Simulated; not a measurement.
# C6Sc2Al6, a composed functional: a self-consistent calculation at fixed positions

Program: an electronic-structure code (development build), plane waves with its own PAW datasets. The cell is strained, with displaced atoms. It was generated, and needn't be a real material.

## Input

Lengths are in Å, energies in eV and positions fractional. Keys for the starting density, mixing and convergence are left out.

```yaml
crystal:
  lattice:
    - [3.339099, -0.001938, -0.002892]
    - [-1.671228, 2.889149, 0.0024]
    - [-0.014462, 0.005508, 16.687798]
  atoms:
    - { symbol: C, position: [0.320534, 0.655039, 0.24974] }
    - { symbol: C, position: [0.646494, 0.342739, 0.74816] }
    - { symbol: C, position: [0.311782, 0.652089, 0.58881] }
    - { symbol: C, position: [0.653689, 0.331594, 0.08856] }
    - { symbol: C, position: [0.358926, 0.68733, 0.915152] }
    - { symbol: C, position: [0.661173, 0.365667, 0.415493] }
    - { symbol: Sc, position: [0.041959, 0.021655, 0.99665] }
    - { symbol: Sc, position: [0.989429, 0.963298, 0.495998] }
    - { symbol: Al, position: [0.372237, 0.696685, 0.130641] }
    - { symbol: Al, position: [0.65268, 0.34989, 0.632528] }
    - { symbol: Al, position: [0.297259, 0.638339, 0.375888] }
    - { symbol: Al, position: [0.654467, 0.354555, 0.876486] }
    - { symbol: Al, position: [0.329926, 0.651065, 0.753544] }
    - { symbol: Al, position: [0.667816, 0.336683, 0.247348] }
kpoints:
  mp_grid: { grid: [6, 6, 1], shift: [0.0, 0.0, 0.0] }
magnetization:
  spin_polarized: false
scf:
  occupations: { method: fermi_dirac }
  lower_state_search: "off"
hamiltonian:
  pseudopotentials: { kind: paw }
  xc: { exchange: b88, correlation: lda }
basis:
  ecutwfc: 420
```

## Result

- Free energy: -9189.8361 eV per cell, -656.4169 eV per atom (its zero depends on the PAW datasets)
- Energy extrapolated to zero smearing: -9189.8236 eV per cell
- Valence electrons: 64
- k-points at the start of the run: 20
- Spin: not polarised

Electrons near each atom are the smooth valence density's integral over a sphere (radii in Å: C 1.06, Sc 1.40, Al 1.40). The spheres may overlap, only waves up to 11 Å⁻¹ are summed, and the values aren't ionic charges.

| Atom | Electrons |
|---|---|
| C 1 | 4.24 |
| C 2 | 4.26 |
| C 3 | 3.93 |
| C 4 | 3.96 |
| C 5 | 4.02 |
| C 6 | 4.04 |
| Sc 7 | 9.85 |
| Sc 8 | 9.86 |
| Al 9 | 2.97 |
| Al 10 | 2.97 |
| Al 11 | 2.91 |
| Al 12 | 2.92 |
| Al 13 | 3.06 |
| Al 14 | 3.04 |

Long-wave Fourier components of the smooth valence density, as its integral over the cell times exp(-iG·r), in electrons:

| h k l | d, Å | Re | Im |
|---|---|---|---|
| 0 0 1 | 16.688 | 0.09 | -0.02 |
| 0 0 2 | 8.344 | 14.4 | 0.62 |
| 0 0 3 | 5.563 | -0.05 | -0.14 |
| 0 0 4 | 4.172 | 12.7 | 2.45 |
| 0 0 5 | 3.338 | -0.02 | -0.21 |
| 1 -1 0 | 2.892 | 4.68 | -2.45 |
| 1 0 0 | 2.889 | 2.81 | -1.57 |
| 0 1 0 | 2.888 | 2.52 | 0.89 |
| 1 -1 -1 | 2.851 | -0.48 | 0.33 |
| 1 -1 1 | 2.849 | 0.21 | 0.73 |
| 1 0 -1 | 2.848 | -0.72 | -1.35 |
| 1 0 1 | 2.846 | -1.18 | -2.16 |
| 0 1 1 | 2.846 | 1.27 | -2.02 |
| 0 1 -1 | 2.846 | 0.72 | -2.29 |

This state isn't known to be the ground state.
